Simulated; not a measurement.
# As2Te2Zr2, HSE06: a self-consistent calculation at fixed positions

Program: an electronic-structure code (development build), plane waves with its own PAW datasets. The cell is a known structure type with other elements put in, at an estimated volume. It was generated, and needn't be a real material.

## Input

Lengths are in Å, energies in eV and positions fractional. Keys for the starting density, mixing and convergence are left out.

```yaml
crystal:
  lattice:
    - [3.924596, 0.0, 0.0]
    - [0.0, 3.924596, 0.0]
    - [0.0, 0.0, 8.729333]
  atoms:
    - { symbol: As, position: [0.0, 0.0, 0.0] }
    - { symbol: As, position: [0.5, 0.5, 0.0] }
    - { symbol: Te, position: [0.0, 0.5, 0.628] }
    - { symbol: Te, position: [0.5, 0.0, 0.372] }
    - { symbol: Zr, position: [0.0, 0.5, 0.249] }
    - { symbol: Zr, position: [0.5, 0.0, 0.751] }
kpoints:
  mp_grid: { grid: [3, 3, 1], shift: [0, 0, 0] }
magnetization:
  spin_polarized: false
scf:
  occupations: { method: fermi_dirac }
hamiltonian:
  pseudopotentials: { kind: paw }
  xc: hse06
basis:
  ecutwfc: 420
```

## Result

The hybrid ran on the mesh above. Its free energy and density were then corrected to a 5×5×2 mesh, by adding the change that a PBE run showed between the two meshes.

- Free energy: -32060.9114 eV per cell, -5343.4852 eV per atom (its zero depends on the PAW datasets)
- Valence electrons: 86
- k-points at the start of the run: 3
- Spin: not polarised

Electrons near each atom are the smooth valence density's integral over a sphere (radii in Å: As 1.40, Te 1.40, Zr 1.40). The spheres may overlap, only waves up to 11 Å⁻¹ are summed, and the values aren't ionic charges.

| Atom | Electrons |
|---|---|
| As 1 | 14.08 |
| As 2 | 14.08 |
| Te 3 | 14.25 |
| Te 4 | 14.25 |
| Zr 5 | 9.89 |
| Zr 6 | 9.89 |

Long-wave Fourier components of the smooth valence density, as its integral over the cell times exp(-iG·r), in electrons:

| h k l | d, Å | Re | Im |
|---|---|---|---|
| 0 0 1 | 8.729 | 7.90 | 0.00 |
| 0 0 2 | 4.365 | 7.02 | 0.00 |
| 0 1 1 | 3.579 | 0.00 | -1.53 |
| 0 1 -1 | 3.579 | 0.00 | 1.53 |
| 1 0 1 | 3.579 | 0.00 | 1.53 |
| 1 0 -1 | 3.579 | 0.00 | -1.53 |
| 0 1 2 | 2.918 | 0.00 | 18.6 |
| 0 1 -2 | 2.918 | 0.00 | -18.6 |
| 1 0 2 | 2.918 | 0.00 | -18.6 |
| 1 0 -2 | 2.918 | 0.00 | 18.6 |
| 0 0 3 | 2.910 | 32.9 | 0.00 |
| 1 1 0 | 2.775 | -9.02 | 0.00 |
| 1 -1 0 | 2.775 | -9.02 | 0.00 |
| 1 1 1 | 2.645 | 29.9 | 0.00 |

This state isn't known to be the ground state.
